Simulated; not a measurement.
# Br8Ta2, PBE +U: a self-consistent calculation at fixed positions

Program: an electronic-structure code (development build), plane waves with its own PAW datasets. The cell is a known structure type with other elements put in, at an estimated volume. It was generated, and needn't be a real material.

## Input

Lengths are in Å, energies in eV and positions fractional. Keys for the starting density, mixing and convergence are left out.

```yaml
crystal:
  lattice:
    - [0.0, 7.106908, 0.0]
    - [6.240442, -3.553454, 0.0]
    - [-0.575927, 3.553454, -6.395819]
  atoms:
    - { symbol: Br, position: [0.1871, 0.2105, 0.8363] }
    - { symbol: Br, position: [0.8129, 0.7895, 0.1637] }
    - { symbol: Br, position: [0.2871, 0.7597, 0.1855] }
    - { symbol: Br, position: [0.7129, 0.2403, 0.8145] }
    - { symbol: Br, position: [0.2792, 0.7443, 0.6983] }
    - { symbol: Br, position: [0.2332, 0.2557, 0.3017] }
    - { symbol: Br, position: [0.7208, 0.2557, 0.3017] }
    - { symbol: Br, position: [0.7668, 0.7443, 0.6983] }
    - { symbol: Ta, position: [0.27974, 0.0, 0.0] }
    - { symbol: Ta, position: [0.72026, 0.0, 0.0] }
kpoints:
  mp_grid: { grid: [3, 3, 3], shift: [0.0, 0.0, 0.0] }
magnetization:
  spin_polarized: false
scf:
  occupations: { method: fermi_dirac }
  lower_state_search: "off"
hamiltonian:
  pseudopotentials: { kind: paw }
  xc: pbe
  hubbard:
    projectors: all-electron-ortho-atomic
    sites: [{ species: Ta, l: d, u_eff: 5.69 }]
basis:
  ecutwfc: 420
```

## Result

- Free energy: -42126.2378 eV per cell, -4212.6238 eV per atom (its zero depends on the PAW datasets)
- Energy extrapolated to zero smearing: -42126.2378 eV per cell
- Valence electrons: 82
- k-points at the start of the run: 10
- Spin: not polarised

Electrons near each atom are the smooth valence density's integral over a sphere (radii in Å: Br 1.40, Ta 1.40). The spheres may overlap, only waves up to 11 Å⁻¹ are summed, and the values aren't ionic charges.

| Atom | Electrons |
|---|---|
| Br 1 | 6.17 |
| Br 2 | 6.17 |
| Br 3 | 6.20 |
| Br 4 | 6.20 |
| Br 5 | 6.20 |
| Br 6 | 6.20 |
| Br 7 | 6.20 |
| Br 8 | 6.20 |
| Ta 9 | 11.18 |
| Ta 10 | 11.18 |

Eigenvalues of the Hubbard occupation matrices (for one spin):

- Ta 9 5d: 0.21 0.23 0.32 0.42 0.60
- Ta 10 5d: 0.21 0.23 0.32 0.42 0.60

Long-wave Fourier components of the smooth valence density, as its integral over the cell times exp(-iG·r), in electrons:

| h k l | d, Å | Re | Im |
|---|---|---|---|
| 0 0 1 | 6.396 | 24.6 | 0.00 |
| 0 1 0 | 6.215 | 24.0 | 0.00 |
| 1 0 0 | 5.657 | -2.99 | 0.00 |
| 1 -1 1 | 5.657 | -2.99 | 0.00 |
| 1 0 1 | 5.463 | -3.45 | 0.00 |
| 1 -1 0 | 5.463 | -3.45 | 0.00 |
| 0 1 -1 | 4.672 | 21.9 | 0.00 |
| 0 1 1 | 4.270 | 17.3 | 0.00 |
| 1 0 -1 | 3.583 | -1.11 | 0.00 |
| 1 -1 2 | 3.583 | -1.11 | 0.00 |
| 2 -1 1 | 3.554 | -14.0 | 0.00 |
| 1 1 0 | 3.519 | -1.82 | 0.00 |
| 1 -2 1 | 3.519 | -1.82 | 0.00 |
| 1 0 2 | 3.437 | -1.68 | 0.00 |

This state isn't known to be the ground state.
